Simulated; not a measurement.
# Hg2Al2Br8, a composed functional: a self-consistent calculation at fixed positions

Program: an electronic-structure code (development build), plane waves with its own PAW datasets. The cell is a known structure type with other elements put in, at an estimated volume. It was generated, and needn't be a real material.

## Input

Lengths are in Å, energies in eV and positions fractional. Keys for the starting density, mixing and convergence are left out.

```yaml
crystal:
  lattice:
    - [5.875951, 0.0, 0.0]
    - [0.0, 5.875951, 0.0]
    - [0.0, 0.0, 10.870729]
  atoms:
    - { symbol: Hg, position: [0.5, 0.5, 0.5] }
    - { symbol: Hg, position: [0.5, 0.5, 0.0] }
    - { symbol: Al, position: [0.5, 0.0, 0.25] }
    - { symbol: Al, position: [0.0, 0.5, 0.75] }
    - { symbol: Br, position: [0.74091, 0.22883, 0.37257] }
    - { symbol: Br, position: [0.22883, 0.25909, 0.62743] }
    - { symbol: Br, position: [0.25909, 0.77117, 0.37257] }
    - { symbol: Br, position: [0.77117, 0.74091, 0.62743] }
    - { symbol: Br, position: [0.74091, 0.77117, 0.12743] }
    - { symbol: Br, position: [0.22883, 0.74091, 0.87257] }
    - { symbol: Br, position: [0.25909, 0.22883, 0.12743] }
    - { symbol: Br, position: [0.77117, 0.25909, 0.87257] }
kpoints:
  mp_grid: { grid: [3, 3, 2], shift: [0.5, 0.5, 0.0] }
magnetization:
  spin_polarized: false
scf:
  occupations: { method: cold, width: 0.0488 }
  lower_state_search: "off"
hamiltonian:
  pseudopotentials: { kind: paw }
  xc: { exchange: { rpw86: 0.16, b88: 0.84 }, correlation: lyp }
basis:
  ecutwfc: 420
```

## Result

- Free energy: -51171.8445 eV per cell, -4264.3204 eV per atom (its zero depends on the PAW datasets)
- Energy extrapolated to zero smearing: -51171.8441 eV per cell
- Valence electrons: 102
- k-points at the start of the run: 6
- Spin: not polarised

Electrons near each atom are the smooth valence density's integral over a sphere (radii in Å: Hg 1.40, Al 1.40, Br 1.40). The spheres may overlap, only waves up to 11 Å⁻¹ are summed, and the values aren't ionic charges.

| Atom | Electrons |
|---|---|
| Hg 1 | 18.79 |
| Hg 2 | 18.79 |
| Al 3 | 2.27 |
| Al 4 | 2.27 |
| Br 5 | 6.17 |
| Br 6 | 6.17 |
| Br 7 | 6.17 |
| Br 8 | 6.17 |
| Br 9 | 6.17 |
| Br 10 | 6.17 |
| Br 11 | 6.17 |
| Br 12 | 6.17 |

Long-wave Fourier components of the smooth valence density, as its integral over the cell times exp(-iG·r), in electrons:

| h k l | d, Å | Re | Im |
|---|---|---|---|
| 0 1 0 | 5.876 | -33.0 | 0.00 |
| 1 0 0 | 5.876 | -33.0 | 0.00 |
| 0 0 2 | 5.435 | 29.3 | 0.00 |
| 0 1 1 | 5.169 | 0.00 | -5.89 |
| 0 1 -1 | 5.169 | 0.00 | 5.89 |
| 1 0 1 | 5.169 | 0.00 | 5.89 |
| 1 0 -1 | 5.169 | 0.00 | -5.89 |
| 1 1 0 | 4.155 | 28.4 | 0.00 |
| 1 -1 0 | 4.155 | 28.4 | 0.00 |
| 0 1 2 | 3.990 | -30.1 | 0.00 |
| 0 1 -2 | 3.990 | -30.1 | 0.00 |
| 1 0 2 | 3.990 | -30.1 | 0.00 |
| 1 0 -2 | 3.990 | -30.1 | 0.00 |
| 1 1 2 | 3.301 | 28.2 | 26.6 |

This state isn't known to be the ground state.
